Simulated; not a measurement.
# SnPt3Ni3BYb, PBE: a self-consistent calculation at fixed positions

Program: an electronic-structure code (development build), plane waves with its own PAW datasets. The cell is a stack of two films. It was generated, and needn't be a real material.

## Input

Lengths are in Å, energies in eV and positions fractional. Keys for the starting density, mixing and convergence are left out.

```yaml
crystal:
  lattice:
    - [3.953603, -0.085447, 0.095214]
    - [-0.085447, 4.016796, -0.049584]
    - [0.215169, -0.112051, 9.08491]
  atoms:
    - { symbol: Sn, position: [0.684024, 0.333547, 0.329587] }
    - { symbol: Pt, position: [0.698329, 0.825873, 0.112541] }
    - { symbol: Pt, position: [0.178954, 0.314026, 0.110109] }
    - { symbol: Pt, position: [0.172217, 0.835024, 0.336831] }
    - { symbol: Ni, position: [0.25615, 0.840511, 0.610056] }
    - { symbol: Ni, position: [0.753421, 0.850927, 0.825883] }
    - { symbol: Ni, position: [0.249636, 0.33853, 0.833348] }
    - { symbol: B, position: [0.254662, 0.839894, 0.830105] }
    - { symbol: Yb, position: [0.757677, 0.348436, 0.615118] }
kpoints:
  mp_grid: { grid: [5, 5, 2], shift: [0.0, 0.0, 0.0] }
magnetization:
  spin_polarized: false
scf:
  occupations: { method: fermi_dirac }
  lower_state_search: "off"
hamiltonian:
  pseudopotentials: { kind: paw }
  xc: pbe
basis:
  ecutwfc: 420
```

## Result

- Free energy: -75063.0611 eV per cell, -8340.3401 eV per atom (its zero depends on the PAW datasets)
- Energy extrapolated to zero smearing: -75062.9100 eV per cell
- Valence electrons: 149
- k-points at the start of the run: 26
- Spin: not polarised

Electrons near each atom are the smooth valence density's integral over a sphere (radii in Å: Sn 1.40, Pt 1.40, Ni 1.38, B 1.15, Yb 1.40). The spheres may overlap, only waves up to 11 Å⁻¹ are summed, and the values aren't ionic charges.

| Atom | Electrons |
|---|---|
| Sn 1 | 12.46 |
| Pt 2 | 16.94 |
| Pt 3 | 16.94 |
| Pt 4 | 17.02 |
| Ni 5 | 17.72 |
| Ni 6 | 17.85 |
| Ni 7 | 17.80 |
| B 8 | 3.00 |
| Yb 9 | 22.22 |

Long-wave Fourier components of the smooth valence density, as its integral over the cell times exp(-iG·r), in electrons:

| h k l | d, Å | Re | Im |
|---|---|---|---|
| 0 0 1 | 9.075 | -1.53 | 11.3 |
| 0 0 2 | 4.538 | -20.1 | -13.3 |
| 0 1 0 | 4.013 | 1.96 | 0.84 |
| 1 0 0 | 3.948 | 4.40 | -0.29 |
| 0 1 -1 | 3.702 | -1.06 | 1.30 |
| 1 0 1 | 3.684 | -3.13 | -3.85 |
| 0 1 1 | 3.639 | 4.73 | -2.83 |
| 1 0 -1 | 3.559 | 2.62 | 0.48 |
| 1 0 2 | 3.050 | 7.22 | -0.05 |
| 0 1 -2 | 3.041 | 2.92 | -5.60 |
| 0 0 3 | 3.025 | -4.58 | 4.37 |
| 0 1 2 | 2.972 | -6.12 | 2.29 |
| 1 0 -2 | 2.911 | -7.61 | -1.16 |
| 1 -1 0 | 2.875 | 0.20 | -1.26 |

This state isn't known to be the ground state.
